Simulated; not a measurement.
# Nd4Pb2Zn10, a composed functional: a self-consistent calculation at fixed positions

Program: an electronic-structure code (development build), plane waves with its own PAW datasets. The cell is strained, with displaced atoms. It was generated, and needn't be a real material.

## Input

Lengths are in Å, energies in eV and positions fractional. Keys for the starting density, mixing and convergence are left out.

```yaml
crystal:
  lattice:
    - [4.378693, -0.058326, 0.019462]
    - [2.298049, -8.373635, -0.133381]
    - [-0.039796, -0.157021, -8.854387]
  atoms:
    - { symbol: Nd, position: [0.769422, 0.379532, 0.733521] }
    - { symbol: Nd, position: [0.243265, 0.605685, 0.260745] }
    - { symbol: Nd, position: [0.999501, 0.02346, 0.006774] }
    - { symbol: Nd, position: [0.003768, 0.996116, 0.496469] }
    - { symbol: Pb, position: [0.428445, 0.127166, 0.749265] }
    - { symbol: Pb, position: [0.523726, 0.866267, 0.24643] }
    - { symbol: Zn, position: [0.1961, 0.62873, 0.891582] }
    - { symbol: Zn, position: [0.871226, 0.377253, 0.377533] }
    - { symbol: Zn, position: [0.847878, 0.367924, 0.116101] }
    - { symbol: Zn, position: [0.173488, 0.615315, 0.631878] }
    - { symbol: Zn, position: [0.324829, 0.316589, 0.998918] }
    - { symbol: Zn, position: [0.650282, 0.696478, 0.478281] }
    - { symbol: Zn, position: [0.683785, 0.670204, 0.96762] }
    - { symbol: Zn, position: [0.307344, 0.330583, 0.52541] }
    - { symbol: Zn, position: [0.624696, 0.784314, 0.73216] }
    - { symbol: Zn, position: [0.366199, 0.240274, 0.245651] }
kpoints:
  mp_grid: { grid: [4, 2, 2], shift: [0.5, 0.0, 0.0] }
magnetization:
  spin_polarized: false
scf:
  occupations: { method: fermi_dirac }
  lower_state_search: "off"
hamiltonian:
  pseudopotentials: { kind: paw }
  xc:
    exchange: { pbe: { weight: 1.0, kappa: 0.958, mu: 0.1417 } }
    correlation: lyp
basis:
  ecutwfc: 420
```

## Result

- Free energy: -85320.7896 eV per cell, -5332.5494 eV per atom (its zero depends on the PAW datasets)
- Energy extrapolated to zero smearing: -85319.5148 eV per cell
- Valence electrons: 204
- k-points at the start of the run: 8
- Spin: not polarised

Electrons near each atom are the smooth valence density's integral over a sphere (radii in Å: Nd 1.40, Pb 1.40, Zn 1.40). The spheres may overlap, only waves up to 11 Å⁻¹ are summed, and the values aren't ionic charges.

| Atom | Electrons |
|---|---|
| Nd 1 | 11.62 |
| Nd 2 | 11.62 |
| Nd 3 | 11.54 |
| Nd 4 | 11.48 |
| Pb 5 | 12.36 |
| Pb 6 | 12.38 |
| Zn 7 | 11.56 |
| Zn 8 | 11.59 |
| Zn 9 | 11.58 |
| Zn 10 | 11.50 |
| Zn 11 | 11.59 |
| Zn 12 | 11.60 |
| Zn 13 | 11.53 |
| Zn 14 | 11.65 |
| Zn 15 | 11.43 |
| Zn 16 | 11.47 |

Long-wave Fourier components of the smooth valence density, as its integral over the cell times exp(-iG·r), in electrons:

| h k l | d, Å | Re | Im |
|---|---|---|---|
| 0 0 1 | 8.850 | -1.43 | 1.79 |
| 0 1 0 | 8.338 | -25.2 | -2.46 |
| 0 1 1 | 6.178 | -8.92 | -3.39 |
| 0 1 -1 | 5.965 | 9.59 | -3.64 |
| 0 0 2 | 4.425 | 0.90 | -0.88 |
| 1 1 0 | 4.262 | -19.1 | -5.37 |
| 1 0 0 | 4.207 | -9.93 | -7.36 |
| 0 2 0 | 4.169 | -24.3 | 2.20 |
| 0 1 2 | 3.967 | -12.2 | -2.64 |
| 0 1 -2 | 3.853 | 6.31 | 1.10 |
| 1 1 -1 | 3.841 | 13.0 | 1.40 |
| 1 1 1 | 3.839 | -7.64 | -0.57 |
| 1 0 -1 | 3.826 | 2.46 | 2.79 |
| 0 2 1 | 3.824 | 21.3 | -7.52 |

This state isn't known to be the ground state.
